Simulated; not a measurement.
# Pd4S8, r2SCAN: a self-consistent calculation at fixed positions

Program: an electronic-structure code (development build), plane waves with its own PAW datasets. The cell is a known structure type with other elements put in, at an estimated volume. It was generated, and needn't be a real material.

## Input

Lengths are in Å, energies in eV and positions fractional. Keys for the starting density, mixing and convergence are left out.

```yaml
crystal:
  lattice:
    - [5.44641276, 0.0, 0.0]
    - [0.0, 5.52258592, 0.0]
    - [0.0, 0.0, 7.30314373]
  atoms:
    - { symbol: Pd, position: [0.0, 0.0, 0.0] }
    - { symbol: Pd, position: [0.5, 0.0, 0.5] }
    - { symbol: Pd, position: [0.5, 0.5, 0.0] }
    - { symbol: Pd, position: [0.0, 0.5, 0.5] }
    - { symbol: S, position: [0.39, 0.38, 0.41] }
    - { symbol: S, position: [0.11, 0.62, 0.91] }
    - { symbol: S, position: [0.89, 0.12, 0.59] }
    - { symbol: S, position: [0.61, 0.88, 0.09] }
    - { symbol: S, position: [0.61, 0.62, 0.59] }
    - { symbol: S, position: [0.89, 0.38, 0.09] }
    - { symbol: S, position: [0.11, 0.88, 0.41] }
    - { symbol: S, position: [0.39, 0.12, 0.91] }
kpoints:
  mp_grid: { grid: [4, 3, 3], shift: [0.0, 0.5, 0.0] }
magnetization:
  spin_polarized: false
scf:
  occupations: { method: gaussian, width: 0.2451 }
  lower_state_search: "off"
hamiltonian:
  pseudopotentials: { kind: paw }
  xc: r2scan
basis:
  ecutwfc: 500
```

## Result

- Free energy: -35193.0329 eV per cell, -2932.7527 eV per atom (its zero depends on the PAW datasets)
- Energy extrapolated to zero smearing: -35193.0243 eV per cell
- Valence electrons: 120
- k-points at the start of the run: 12
- Spin: not polarised

Electrons near each atom are the smooth valence density's integral over a sphere (radii in Å: Pd 1.40, S 1.32). The spheres may overlap, only waves up to 11 Å⁻¹ are summed, and the values aren't ionic charges.

| Atom | Electrons |
|---|---|
| Pd 1 | 17.63 |
| Pd 2 | 17.63 |
| Pd 3 | 17.63 |
| Pd 4 | 17.63 |
| S 5 | 5.45 |
| S 6 | 5.45 |
| S 7 | 5.45 |
| S 8 | 5.45 |
| S 9 | 5.45 |
| S 10 | 5.45 |
| S 11 | 5.45 |
| S 12 | 5.45 |

Long-wave Fourier components of the smooth valence density, as its integral over the cell times exp(-iG·r), in electrons:

| h k l | d, Å | Re | Im |
|---|---|---|---|
| 0 0 2 | 3.652 | 64.1 | 0.00 |
| 1 1 1 | 3.425 | 39.4 | 0.00 |
| 1 1 -1 | 3.425 | 39.4 | 0.00 |
| 1 -1 1 | 3.425 | 39.4 | 0.00 |
| 1 -1 -1 | 3.425 | 39.4 | 0.00 |
| 1 0 2 | 3.033 | 11.6 | 0.00 |
| 1 0 -2 | 3.033 | -11.6 | 0.00 |
| 0 2 0 | 2.761 | 44.8 | 0.00 |
| 2 0 0 | 2.723 | 46.3 | 0.00 |
| 1 1 2 | 2.658 | -7.65 | 0.00 |
| 1 1 -2 | 2.658 | 7.65 | 0.00 |
| 1 -1 2 | 2.658 | 7.65 | 0.00 |
| 1 -1 -2 | 2.658 | -7.65 | 0.00 |
| 0 2 1 | 2.583 | 8.22 | 0.00 |

This state isn't known to be the ground state.
